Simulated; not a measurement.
# K2Cd2O12N6, r2SCAN: a self-consistent calculation at fixed positions

Program: an electronic-structure code (development build), plane waves with its own PAW datasets. The cell is a crystal's, with a point defect. It was generated, and needn't be a real material.

## Input

Lengths are in Å, energies in eV and positions fractional. Keys for the starting density, mixing and convergence are left out.

```yaml
crystal:
  lattice:
    - [3.501893, 6.626101, -0.006031]
    - [-3.558944, 2.238846, 2.99562]
    - [3.64603, -2.297503, 6.142064]
  atoms:
    - { symbol: K, position: [0.004326, 0.648755, 0.639896] }
    - { symbol: K, position: [0.484972, 0.633798, 0.147978] }
    - { symbol: Cd, position: [0.004412, 0.097624, 0.113345] }
    - { symbol: Cd, position: [0.487974, 0.109555, 0.600934] }
    - { symbol: O, position: [0.127382, 0.158695, 0.807681] }
    - { symbol: O, position: [0.621639, 0.159427, 0.30644] }
    - { symbol: O, position: [0.264599, 0.917925, 0.434419] }
    - { symbol: "N", position: [0.737699, 0.944968, 0.919431] }
    - { symbol: O, position: [0.119714, 0.676361, 0.050846] }
    - { symbol: O, position: [0.621342, 0.692534, 0.537346] }
    - { symbol: "N", position: [0.289447, 0.169143, 0.854411] }
    - { symbol: "N", position: [0.769885, 0.165786, 0.338006] }
    - { symbol: "N", position: [0.196374, 0.134249, 0.363989] }
    - { symbol: "N", position: [0.694499, 0.128021, 0.857063] }
    - { symbol: "N", position: [0.030147, 0.551866, 0.156446] }
    - { symbol: O, position: [0.523934, 0.558893, 0.644039] }
    - { symbol: O, position: [0.306703, 0.156049, 0.012896] }
    - { symbol: O, position: [0.818453, 0.159497, 0.507266] }
    - { symbol: O, position: [0.262188, 0.32776, 0.421044] }
    - { symbol: O, position: [0.758311, 0.325932, 0.925149] }
    - { symbol: O, position: [0.426489, 0.702359, 0.731368] }
    - { symbol: O, position: [0.923181, 0.683623, 0.253667] }
kpoints:
  mp_grid: { grid: [3, 4, 3], shift: [0.5, 0.5, 0.5] }
magnetization:
  spin_polarized: false
scf:
  occupations: { method: fermi_dirac, width: 0.0901 }
  lower_state_search: "off"
hamiltonian:
  pseudopotentials: { kind: paw }
  xc: r2scan
basis:
  ecutwfc: 500
```

## Result

- Free energy: -28729.5745 eV per cell, -1305.8897 eV per atom (its zero depends on the PAW datasets)
- Energy extrapolated to zero smearing: -28729.5020 eV per cell
- Valence electrons: 160
- k-points at the start of the run: 18
- Spin: not polarised

Electrons near each atom are the smooth valence density's integral over a sphere (radii in Å: K 1.40, Cd 1.40, O 0.95, N 1.02). The spheres may overlap, only waves up to 11 Å⁻¹ are summed, and the values aren't ionic charges.

| Atom | Electrons |
|---|---|
| K 1 | 7.80 |
| K 2 | 7.80 |
| Cd 3 | 18.63 |
| Cd 4 | 18.64 |
| O 5 | 5.99 |
| O 6 | 6.27 |
| O 7 | 5.90 |
| N 8 | 5.78 |
| O 9 | 5.97 |
| O 10 | 5.84 |
| N 11 | 6.26 |
| N 12 | 6.38 |
| N 13 | 6.03 |
| N 14 | 6.54 |
| N 15 | 5.92 |
| O 16 | 6.33 |
| O 17 | 6.13 |
| O 18 | 5.87 |
| O 19 | 6.06 |
| O 20 | 6.00 |
| O 21 | 6.07 |
| O 22 | 5.91 |

Long-wave Fourier components of the smooth valence density, as its integral over the cell times exp(-iG·r), in electrons:

| h k l | d, Å | Re | Im |
|---|---|---|---|
| 0 0 1 | 7.495 | -3.85 | -1.70 |
| 1 0 0 | 7.473 | -2.27 | -3.80 |
| 1 0 -1 | 5.415 | 28.7 | 24.0 |
| 1 0 1 | 5.177 | 27.5 | -26.5 |
| 0 1 0 | 5.153 | 26.6 | -23.6 |
| 1 1 0 | 4.369 | 0.86 | -1.14 |
| 0 1 1 | 4.266 | -0.55 | -2.39 |
| 0 1 -1 | 4.227 | 0.28 | -1.64 |
| 1 -1 0 | 4.126 | 0.09 | -1.75 |
| 1 1 -1 | 3.804 | 16.0 | 3.87 |
| 0 0 2 | 3.748 | 9.44 | -21.1 |
| 1 1 1 | 3.746 | 13.6 | -19.1 |
| 2 0 0 | 3.737 | 18.6 | -5.56 |
| 1 -1 -1 | 3.665 | 7.68 | 17.7 |

This state isn't known to be the ground state.
